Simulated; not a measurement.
# NaO2Ru, PBE with spin-orbit coupling: a self-consistent calculation at fixed positions

Program: an electronic-structure code (development build), plane waves with its own PAW datasets. The cell is a known structure type with other elements put in, at an estimated volume. It was generated, and needn't be a real material.

## Input

Lengths are in Å, energies in eV and positions fractional. Keys for the starting density, mixing and convergence are left out.

```yaml
crystal:
  lattice:
    - [3.067389, 0.0, 0.0]
    - [-1.533694, 2.656439, 0.0]
    - [0.0, -1.770956, 5.126177]
  atoms:
    - { symbol: Na, position: [0.0, 0.0, 0.0] }
    - { symbol: O, position: [0.234, 0.468, 0.702] }
    - { symbol: O, position: [0.766, 0.532, 0.298] }
    - { symbol: Ru, position: [0.5, 0.0, 0.5], spin: 2, spin_axis: [0.0, -0.32654, 0.94518] }
kpoints:
  mp_grid: { grid: [7, 7, 4], shift: [0.0, 0.5, 0.0] }
magnetization:
  noncollinear: true
  spin_orbit: true
scf:
  occupations: { method: cold, width: 0.0682 }
hamiltonian:
  pseudopotentials: { kind: paw_fr }
  xc: pbe
basis:
  ecutwfc: 420
```

## Result

- Free energy: -8500.8263 eV per cell, -2125.2066 eV per atom (its zero depends on the PAW datasets)
- Energy extrapolated to zero smearing: -8500.8273 eV per cell
- Valence electrons: 37
- k-points at the start of the run: 60
- Spin: spinor wavefunctions
- Total spin moment of the cell: about (0.0, 0.0, 1.0) μB

Electrons near each atom are the smooth valence density's integral over a sphere (radii in Å: Na 1.40, O 0.95, Ru 1.40). The spheres may overlap, only waves up to 11 Å⁻¹ are summed, and the values aren't ionic charges. The spin moments are the program's own, under a smooth weight round each atom that overlaps its neighbours', so an atom can show some of a neighbour's spin and they needn't add up to the total.

| Atom | Electrons | Spin moment (x, y, z), μB |
|---|---|---|
| Na 1 | 8.57 | 0.00, 0.00, 0.01 |
| O 2 | 5.74 | 0.00, 0.00, 0.17 |
| O 3 | 5.74 | 0.00, 0.00, 0.17 |
| Ru 4 | 15.60 | 0.00, 0.00, 0.70 |

Long-wave Fourier components of the smooth valence density, as its integral over the cell times exp(-iG·r), in electrons:

| h k l | d, Å | Re | Im |
|---|---|---|---|
| 0 0 1 | 5.126 | -8.52 | 0.00 |
| 0 1 -1 | 2.618 | -1.34 | 0.00 |
| 1 0 0 | 2.618 | -1.34 | 0.00 |
| 1 -1 0 | 2.618 | -1.34 | 0.00 |
| 0 0 2 | 2.563 | 7.77 | 0.00 |
| 0 1 0 | 2.511 | 6.52 | 0.00 |
| 1 0 -1 | 2.511 | 6.52 | 0.00 |
| 1 -1 1 | 2.511 | 6.52 | 0.00 |
| 1 0 1 | 2.186 | 18.6 | 0.00 |
| 1 -1 -1 | 2.186 | 18.6 | 0.00 |
| 0 1 -2 | 2.186 | 18.6 | 0.00 |
| 0 1 1 | 2.010 | 2.30 | 0.00 |
| 1 0 -2 | 2.010 | 2.30 | 0.00 |
| 1 -1 2 | 2.010 | 2.30 | 0.00 |

This state isn't known to be the ground state.
